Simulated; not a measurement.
# Ba2O6Ti2, PBE +U: a self-consistent calculation at fixed positions

Program: an electronic-structure code (development build), plane waves with its own PAW datasets. The cell matches entry 4124842 of the Crystallography Open Database, at 0.997 times its volume per atom.

## Input

Lengths are in Å, energies in eV and positions fractional. Keys for the starting density, mixing and convergence are left out.

```yaml
crystal:
  lattice:
    - [8.0598332, 0.0, 0.0]
    - [0.0, 4.0299166, 0.0]
    - [0.0, 0.0, 4.0299166]
  atoms:
    - { symbol: Ba, position: [0.0, 0.0, 0.0] }
    - { symbol: Ba, position: [0.5, 0.0, 0.0] }
    - { symbol: O, position: [0.25, 0.5, 0.0] }
    - { symbol: O, position: [0.75, 0.5, 0.0] }
    - { symbol: O, position: [0.0, 0.5, 0.5] }
    - { symbol: O, position: [0.5, 0.5, 0.5] }
    - { symbol: O, position: [0.25, 0.0, 0.5] }
    - { symbol: O, position: [0.75, 0.0, 0.5] }
    - { symbol: Ti, position: [0.25, 0.5, 0.5] }
    - { symbol: Ti, position: [0.75, 0.5, 0.5] }
kpoints:
  mp_grid: { grid: [3, 5, 5], shift: [0.0, 0.0, 0.0] }
magnetization:
  spin_polarized: true
scf:
  occupations: { method: tetrahedron }
hamiltonian:
  pseudopotentials: { kind: paw }
  xc: pbe
  hubbard:
    projectors: all-electron-ortho-atomic
    sites: [{ species: Ti, l: d, u: 6.44, j: 0.57 }]
basis:
  ecutwfc: 420
```

## Result

- Free energy: -20309.1347 eV per cell, -2030.9135 eV per atom (its zero depends on the PAW datasets)
- Valence electrons: 80
- k-points at the start of the run: 12
- Spin: collinear, with every site's spin moment under 0.01 μB

Electrons near each atom are the smooth valence density's integral over a sphere (radii in Å: Ba 1.40, O 0.95, Ti 1.40). The spheres may overlap, only waves up to 11 Å⁻¹ are summed, and the values aren't ionic charges.

| Atom | Electrons |
|---|---|
| Ba 1 | 7.45 |
| Ba 2 | 7.45 |
| O 3 | 5.72 |
| O 4 | 5.72 |
| O 5 | 5.72 |
| O 6 | 5.72 |
| O 7 | 5.72 |
| O 8 | 5.72 |
| Ti 9 | 11.43 |
| Ti 10 | 11.43 |

Long-wave Fourier components of the smooth valence density, as its integral over the cell times exp(-iG·r), in electrons:

| h k l | d, Å | Re | Im |
|---|---|---|---|
| 0 0 1 | 4.030 | -16.9 | 0.00 |
| 0 1 0 | 4.030 | -16.9 | 0.00 |
| 2 0 0 | 4.030 | -16.9 | 0.00 |
| 0 1 1 | 2.850 | 10.9 | 0.00 |
| 0 1 -1 | 2.850 | 10.9 | 0.00 |
| 2 0 1 | 2.850 | 10.9 | 0.00 |
| 2 0 -1 | 2.850 | 10.9 | 0.00 |
| 2 1 0 | 2.850 | 10.9 | 0.00 |
| 2 -1 0 | 2.850 | 10.9 | 0.00 |
| 2 1 1 | 2.327 | 14.5 | 0.00 |
| 2 1 -1 | 2.327 | 14.5 | 0.00 |
| 2 -1 1 | 2.327 | 14.5 | 0.00 |
| 2 -1 -1 | 2.327 | 14.5 | 0.00 |
| 0 0 2 | 2.015 | 30.0 | 0.00 |

This state isn't known to be the ground state.
